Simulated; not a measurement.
# Si2Os2Nd, PBE: a self-consistent calculation at fixed positions

Program: an electronic-structure code (development build), plane waves with its own PAW datasets. The cell is strained, with displaced atoms. It was generated, and needn't be a real material.

## Input

Lengths are in Å, energies in eV and positions fractional. Keys for the starting density, mixing and convergence are left out.

```yaml
crystal:
  lattice:
    - [0.014944, 4.215366, -0.010656]
    - [4.152875, 0.014944, -0.021367]
    - [2.109257, 2.127796, -4.875143]
  atoms:
    - { symbol: Si, position: [0.425441, 0.438675, 0.222862] }
    - { symbol: Si, position: [0.599591, 0.631025, 0.807023] }
    - { symbol: Os, position: [0.774039, 0.242538, 0.514078] }
    - { symbol: Os, position: [0.261648, 0.781728, 0.500712] }
    - { symbol: Nd, position: [0.9785, 0.014986, 0.025039] }
kpoints:
  mp_grid: { grid: [5, 5, 4], shift: [0.0, 0.0, 0.5] }
magnetization:
  spin_polarized: false
scf:
  occupations: { method: fermi_dirac }
  lower_state_search: "off"
hamiltonian:
  pseudopotentials: { kind: paw }
  xc: pbe
basis:
  ecutwfc: 420
```

## Result

- Free energy: -31372.1229 eV per cell, -6274.4246 eV per atom (its zero depends on the PAW datasets)
- Energy extrapolated to zero smearing: -31371.8765 eV per cell
- Valence electrons: 54
- k-points at the start of the run: 50
- Spin: not polarised

Electrons near each atom are the smooth valence density's integral over a sphere (radii in Å: Si 1.40, Os 1.40, Nd 1.40). The spheres may overlap, only waves up to 11 Å⁻¹ are summed, and the values aren't ionic charges.

| Atom | Electrons |
|---|---|
| Si 1 | 4.15 |
| Si 2 | 4.05 |
| Os 3 | 14.90 |
| Os 4 | 14.89 |
| Nd 5 | 11.61 |

Long-wave Fourier components of the smooth valence density, as its integral over the cell times exp(-iG·r), in electrons:

| h k l | d, Å | Re | Im |
|---|---|---|---|
| 0 0 1 | 4.859 | -14.2 | -0.54 |
| 1 0 1 | 3.874 | 4.07 | 0.59 |
| 1 0 0 | 3.860 | 6.13 | 1.33 |
| 0 1 1 | 3.833 | 3.74 | -1.01 |
| 0 1 0 | 3.804 | 8.21 | -0.34 |
| 1 1 1 | 2.969 | -9.14 | 2.60 |
| 1 -1 0 | 2.948 | -9.32 | 2.43 |
| 1 0 2 | 2.575 | 7.48 | -1.45 |
| 0 1 2 | 2.567 | 5.74 | -2.35 |
| 1 0 -1 | 2.562 | 5.27 | 1.49 |
| 1 1 2 | 2.546 | 19.4 | -5.58 |
| 0 1 -1 | 2.541 | 2.92 | 0.34 |
| 1 -1 -1 | 2.525 | 19.7 | 2.12 |
| 1 1 0 | 2.521 | 19.9 | -2.67 |

This state isn't known to be the ground state.
